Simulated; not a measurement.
# Cs2C2, PBE: a self-consistent calculation at fixed positions

Program: an electronic-structure code (development build), plane waves with its own PAW datasets. The cell is a crystal's, with a point defect. It was generated, and needn't be a real material.

## Input

Lengths are in Å, energies in eV and positions fractional. Keys for the starting density, mixing and convergence are left out.

```yaml
crystal:
  lattice:
    - [2.764789, 4.83152, 0.00709]
    - [-2.82915, 4.868679, -0.01154]
    - [0.017551, -0.00242, 5.29104]
  atoms:
    - { symbol: Cs, position: [0.311735, 0.339433, 0.295783] }
    - { symbol: Cs, position: [0.631279, 0.688415, 0.725789] }
    - { symbol: C, position: [0.964516, 0.033808, 0.398582] }
    - { symbol: C, position: [0.006907, 0.997716, 0.61898] }
kpoints:
  mp_grid: { grid: [4, 4, 4], shift: [0.0, 0.5, 0.0] }
magnetization:
  spin_polarized: false
scf:
  occupations: { method: fermi_dirac }
  lower_state_search: "off"
hamiltonian:
  pseudopotentials: { kind: paw }
  xc: pbe
basis:
  ecutwfc: 420
```

## Result

- Free energy: -11841.1795 eV per cell, -2960.2949 eV per atom (its zero depends on the PAW datasets)
- Energy extrapolated to zero smearing: -11841.1795 eV per cell
- Valence electrons: 26
- k-points at the start of the run: 32
- Spin: not polarised

Electrons near each atom are the smooth valence density's integral over a sphere (radii in Å: Cs 1.40, C 1.06). The spheres may overlap, only waves up to 11 Å⁻¹ are summed, and the values aren't ionic charges.

| Atom | Electrons |
|---|---|
| Cs 1 | 6.69 |
| Cs 2 | 6.69 |
| C 3 | 4.32 |
| C 4 | 4.32 |

Long-wave Fourier components of the smooth valence density, as its integral over the cell times exp(-iG·r), in electrons:

| h k l | d, Å | Re | Im |
|---|---|---|---|
| 0 0 1 | 5.291 | -8.02 | 0.48 |
| 0 1 0 | 4.874 | 1.87 | -0.25 |
| 1 1 0 | 4.850 | 1.44 | -0.58 |
| 1 0 0 | 4.818 | 1.10 | -0.43 |
| 0 1 -1 | 3.596 | 4.21 | 0.01 |
| 1 1 -1 | 3.577 | -10.2 | -1.14 |
| 1 1 1 | 3.574 | 3.62 | 0.44 |
| 0 1 1 | 3.574 | -10.8 | 1.69 |
| 1 0 1 | 3.572 | -9.39 | -0.75 |
| 1 0 -1 | 3.553 | 2.70 | 1.16 |
| 1 2 0 | 2.815 | 9.57 | -0.46 |
| 1 -1 0 | 2.797 | 9.07 | 2.13 |
| 2 1 0 | 2.783 | 9.17 | 1.68 |
| 0 0 2 | 2.646 | -3.33 | 0.47 |

This state isn't known to be the ground state.
